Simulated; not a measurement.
# Nb2Hg2Se2, a composed functional: a self-consistent calculation at fixed positions

Program: an electronic-structure code (development build), plane waves with its own PAW datasets. The cell is a known structure type with other elements put in, then strained and with its atoms displaced. It was generated, and needn't be a real material.

## Input

Lengths are in Å, energies in eV and positions fractional. Keys for the starting density, mixing and convergence are left out.

```yaml
crystal:
  lattice:
    - [-0.208137, 0.035954, 5.177773]
    - [3.572282, -0.091441, -0.151445]
    - [1.732223, 6.481221, -2.619409]
  atoms:
    - { symbol: Nb, position: [0.62163, 0.888254, 0.237534], spin: 1.0 }
    - { symbol: Nb, position: [0.369644, 0.112383, 0.749656], spin: 1.0 }
    - { symbol: Hg, position: [0.230017, 0.505106, 0.002875] }
    - { symbol: Hg, position: [0.763835, 0.517224, 0.998303] }
    - { symbol: Se, position: [0.205208, 0.793824, 0.42723] }
    - { symbol: Se, position: [0.782644, 0.217879, 0.572858] }
kpoints:
  mp_grid: { grid: [2, 3, 2], shift: [0, 0, 0] }
magnetization:
  spin_polarized: true
scf:
  occupations: { method: fermi_dirac }
hamiltonian:
  pseudopotentials: { kind: paw }
  xc:
    exchange: pbe
    correlation: pbe
    exx: { coeff: 0.226, omega: 0.234 }
basis:
  ecutwfc: 420
```

## Result

The hybrid ran on the mesh above. Its free energy and density were then corrected to a 4×5×3 mesh, by adding the change that a PBE run showed between the two meshes.

- Free energy: -47680.4654 eV per cell, -7946.7442 eV per atom (its zero depends on the PAW datasets)
- Valence electrons: 98
- k-points at the start of the run: 8
- Spin: collinear, with every site's spin moment under 0.01 μB

Electrons near each atom are the smooth valence density's integral over a sphere (radii in Å: Nb 1.40, Hg 1.40, Se 1.40). The spheres may overlap, only waves up to 11 Å⁻¹ are summed, and the values aren't ionic charges.

| Atom | Electrons |
|---|---|
| Nb 1 | 11.20 |
| Nb 2 | 11.19 |
| Hg 3 | 19.01 |
| Hg 4 | 19.02 |
| Se 5 | 15.03 |
| Se 6 | 15.01 |

Long-wave Fourier components of the smooth valence density, as its integral over the cell times exp(-iG·r), in electrons:

| h k l | d, Å | Re | Im |
|---|---|---|---|
| 0 0 1 | 6.538 | 10.5 | -0.09 |
| 1 0 0 | 4.821 | -3.77 | -0.05 |
| 1 0 -1 | 4.786 | -4.72 | 0.50 |
| 0 1 0 | 3.478 | -10.2 | 1.73 |
| 0 1 1 | 3.393 | -11.9 | 2.24 |
| 1 0 1 | 3.349 | -2.33 | 0.17 |
| 1 0 -2 | 3.313 | -1.24 | -0.98 |
| 0 0 2 | 3.269 | 26.2 | -1.39 |
| 1 -1 -1 | 3.050 | 6.12 | 1.62 |
| 0 1 -1 | 2.826 | -44.5 | 2.37 |
| 1 1 0 | 2.825 | 5.02 | -0.12 |
| 1 -1 0 | 2.817 | -21.0 | -1.56 |
| 1 -1 -2 | 2.715 | -20.6 | -1.59 |
| 0 1 2 | 2.694 | -43.3 | 1.59 |

This state isn't known to be the ground state.
